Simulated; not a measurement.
# NaCuS2, PBE with spin-orbit coupling: a self-consistent calculation at fixed positions

Program: an electronic-structure code (development build), plane waves with its own PAW datasets. The cell is a known structure type with other elements put in, at an estimated volume. It was generated, and needn't be a real material.

## Input

Lengths are in Å, energies in eV and positions fractional. Keys for the starting density, mixing and convergence are left out.

```yaml
crystal:
  lattice:
    - [3.52191278, 0.0, 0.0]
    - [-1.76095639, 3.05007275, 0.0]
    - [-1.76095639, 1.01669059, 6.39294384]
  atoms:
    - { symbol: Na, position: [0.5, 0.5, 0.5] }
    - { symbol: Cu, position: [0.0, 0.0, 0.0], spin: 1, spin_axis: [-0.2625, 0.15155, 0.95296] }
    - { symbol: S, position: [0.2667, 0.7333, 0.8001] }
    - { symbol: S, position: [0.7333, 0.2667, 0.1999] }
kpoints:
  mp_grid: { grid: [6, 6, 3], shift: [0.5, 0.5, 0.0] }
magnetization:
  noncollinear: true
  spin_orbit: true
scf:
  occupations: { method: fermi_dirac }
hamiltonian:
  pseudopotentials: { kind: paw_fr }
  xc: pbe
basis:
  ecutwfc: 420
```

## Result

- Free energy: -9917.4939 eV per cell, -2479.3735 eV per atom (its zero depends on the PAW datasets)
- Energy extrapolated to zero smearing: -9917.4365 eV per cell
- Valence electrons: 40
- k-points at the start of the run: 54
- Spin: spinor wavefunctions, with every site's spin moment under 0.01 μB

Electrons near each atom are the smooth valence density's integral over a sphere (radii in Å: Na 1.40, Cu 1.40, S 1.32). The spheres may overlap, only waves up to 11 Å⁻¹ are summed, and the values aren't ionic charges.

| Atom | Electrons |
|---|---|
| Na 1 | 8.38 |
| Cu 2 | 18.69 |
| S 3 | 5.30 |
| S 4 | 5.30 |

Long-wave Fourier components of the smooth valence density, as its integral over the cell times exp(-iG·r), in electrons:

| h k l | d, Å | Re | Im |
|---|---|---|---|
| 0 0 1 | 6.393 | 12.6 | 0.00 |
| 0 0 2 | 3.196 | 17.0 | 0.00 |
| 0 1 0 | 3.012 | 7.30 | 0.00 |
| 1 0 0 | 3.012 | 7.30 | 0.00 |
| 1 -1 -1 | 3.012 | 7.30 | 0.00 |
| 0 1 1 | 2.907 | 16.0 | 0.00 |
| 1 0 -1 | 2.907 | 16.0 | 0.00 |
| 1 -1 0 | 2.907 | 16.0 | 0.00 |
| 0 1 -1 | 2.574 | 23.1 | 0.00 |
| 1 0 1 | 2.574 | 23.1 | 0.00 |
| 1 -1 -2 | 2.574 | 23.1 | 0.00 |
| 0 1 2 | 2.387 | 5.33 | 0.00 |
| 1 0 -2 | 2.387 | 5.33 | 0.00 |
| 1 -1 1 | 2.387 | 5.32 | 0.00 |

This state isn't known to be the ground state.
